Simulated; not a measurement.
# N9P3FNiPd, a composed functional: a self-consistent calculation at fixed positions

Program: an electronic-structure code (development build), plane waves with its own PAW datasets. The cell is a crystal's, with a point defect. It was generated, and needn't be a real material.

## Input

Lengths are in Å, energies in eV and positions fractional. Keys for the starting density, mixing and convergence are left out.

```yaml
crystal:
  lattice:
    - [5.027798, 2.908892, 2.297027]
    - [-5.005141, 2.868787, 2.298106]
    - [-0.023403, -5.791869, 2.315351]
  atoms:
    - { symbol: "N", position: [0.647729, 0.924533, 0.952684] }
    - { symbol: "N", position: [0.941438, 0.620163, 0.895011] }
    - { symbol: "N", position: [0.90521, 0.955292, 0.636672] }
    - { symbol: P, position: [0.488935, 0.04617, 0.910549] }
    - { symbol: P, position: [0.891003, 0.472123, 0.032999] }
    - { symbol: P, position: [0.013578, 0.885094, 0.474236] }
    - { symbol: "N", position: [0.291535, 0.878768, 0.619937] }
    - { symbol: "N", position: [0.620419, 0.280567, 0.856557] }
    - { symbol: "N", position: [0.867258, 0.618988, 0.264468] }
    - { symbol: F, position: [0.496216, 0.49758, 0.473291] }
    - { symbol: "N", position: [0.3713, 0.090463, 0.090178] }
    - { symbol: "N", position: [0.070977, 0.358395, 0.116867] }
    - { symbol: "N", position: [0.11144, 0.056769, 0.36302] }
    - { symbol: Ni, position: [0.993309, 0.003773, 0.007605] }
    - { symbol: Pd, position: [0.473195, 0.618256, 0.065394] }
kpoints:
  mp_grid: { grid: [4, 4, 4], shift: [0.5, 0.5, 0.0] }
magnetization:
  spin_polarized: false
scf:
  occupations: { method: fermi_dirac }
  lower_state_search: "off"
hamiltonian:
  pseudopotentials: { kind: paw }
  xc:
    exchange: { pbe: { weight: 1.0, kappa: 0.471, mu: 0.2223 } }
    correlation: pbe
basis:
  ecutwfc: 420
```

## Result

- Free energy: -19281.5563 eV per cell, -1285.4371 eV per atom (its zero depends on the PAW datasets)
- Energy extrapolated to zero smearing: -19281.3249 eV per cell
- Valence electrons: 103
- k-points at the start of the run: 32
- Spin: not polarised

Electrons near each atom are the smooth valence density's integral over a sphere (radii in Å: N 1.02, P 1.39, F 0.96, Ni 1.38, Pd 1.40). The spheres may overlap, only waves up to 11 Å⁻¹ are summed, and the values aren't ionic charges.

| Atom | Electrons |
|---|---|
| N 1 | 5.16 |
| N 2 | 4.98 |
| N 3 | 5.08 |
| P 4 | 9.01 |
| P 5 | 9.38 |
| P 6 | 9.07 |
| N 7 | 4.98 |
| N 8 | 5.25 |
| N 9 | 5.37 |
| F 10 | 6.43 |
| N 11 | 4.88 |
| N 12 | 4.91 |
| N 13 | 4.89 |
| Ni 14 | 17.87 |
| Pd 15 | 16.72 |

Long-wave Fourier components of the smooth valence density, as its integral over the cell times exp(-iG·r), in electrons:

| h k l | d, Å | Re | Im |
|---|---|---|---|
| 0 0 1 | 5.417 | 34.5 | -6.60 |
| 1 0 0 | 5.409 | 5.07 | 1.40 |
| 0 1 0 | 5.396 | 9.86 | 11.2 |
| 1 0 -1 | 5.030 | 6.10 | 7.69 |
| 1 -1 0 | 5.016 | 25.7 | -2.16 |
| 0 1 -1 | 4.996 | 2.65 | -9.92 |
| 1 -1 -1 | 3.690 | -0.14 | 20.6 |
| 1 -1 1 | 3.671 | 7.49 | 0.60 |
| 1 1 -1 | 3.669 | 10.5 | -6.23 |
| 0 1 1 | 3.215 | 5.55 | 9.26 |
| 1 0 1 | 3.211 | -2.34 | 3.70 |
| 1 1 0 | 3.206 | 19.9 | -7.08 |
| 1 0 -2 | 2.975 | 7.24 | -5.16 |
| 2 0 -1 | 2.971 | 20.1 | 8.71 |

This state isn't known to be the ground state.
